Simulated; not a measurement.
# RbCl3Pb, PBE: a self-consistent calculation at fixed positions

Program: an electronic-structure code (development build), plane waves with its own PAW datasets. The cell is a known structure type with other elements put in, then strained and with its atoms displaced. It was generated, and needn't be a real material.

## Input

Lengths are in Å, energies in eV and positions fractional. Keys for the starting density, mixing and convergence are left out.

```yaml
crystal:
  lattice:
    - [5.397298, 0.013194, 0.066702]
    - [0.013194, 5.467652, -0.067293]
    - [0.066702, -0.067293, 5.119913]
  atoms:
    - { symbol: Rb, position: [0.516806, 0.512324, 0.484348] }
    - { symbol: Cl, position: [0.481721, 0.053038, 0.033919] }
    - { symbol: Cl, position: [0.038795, 0.511658, 0.990664] }
    - { symbol: Cl, position: [0.036706, 0.997941, 0.502089] }
    - { symbol: Pb, position: [0.012195, 0.970659, 0.973872] }
kpoints:
  mp_grid: { grid: [4, 4, 4], shift: [0.0, 0.0, 0.5] }
magnetization:
  spin_polarized: false
scf:
  occupations: { method: fermi_dirac }
  lower_state_search: "off"
hamiltonian:
  pseudopotentials: { kind: paw }
  xc: pbe
basis:
  ecutwfc: 420
```

## Result

- Free energy: -18418.5549 eV per cell, -3683.7110 eV per atom (its zero depends on the PAW datasets)
- Energy extrapolated to zero smearing: -18418.5549 eV per cell
- Valence electrons: 44
- k-points at the start of the run: 32
- Spin: not polarised

Electrons near each atom are the smooth valence density's integral over a sphere (radii in Å: Rb 1.40, Cl 1.28, Pb 1.40). The spheres may overlap, only waves up to 11 Å⁻¹ are summed, and the values aren't ionic charges.

| Atom | Electrons |
|---|---|
| Rb 1 | 7.42 |
| Cl 2 | 6.25 |
| Cl 3 | 6.27 |
| Cl 4 | 6.33 |
| Pb 5 | 12.10 |

Long-wave Fourier components of the smooth valence density, as its integral over the cell times exp(-iG·r), in electrons:

| h k l | d, Å | Re | Im |
|---|---|---|---|
| 0 1 0 | 5.466 | 9.73 | 1.13 |
| 1 0 0 | 5.396 | 9.85 | -3.50 |
| 0 0 1 | 5.117 | 9.70 | 0.31 |
| 1 1 0 | 3.850 | 9.97 | 1.53 |
| 1 -1 0 | 3.830 | 9.93 | -4.85 |
| 0 1 -1 | 3.784 | 9.70 | -0.81 |
| 1 0 1 | 3.761 | 9.78 | 1.50 |
| 0 1 1 | 3.689 | 8.44 | 0.85 |
| 1 0 -1 | 3.667 | 9.34 | -4.94 |
| 1 -1 1 | 3.121 | -7.60 | -0.55 |
| 1 1 1 | 3.077 | -7.35 | 5.74 |
| 1 1 -1 | 3.076 | -7.14 | 2.90 |
| 1 -1 -1 | 3.015 | -7.05 | -3.10 |
| 0 2 0 | 2.733 | 18.5 | -0.41 |

This state isn't known to be the ground state.
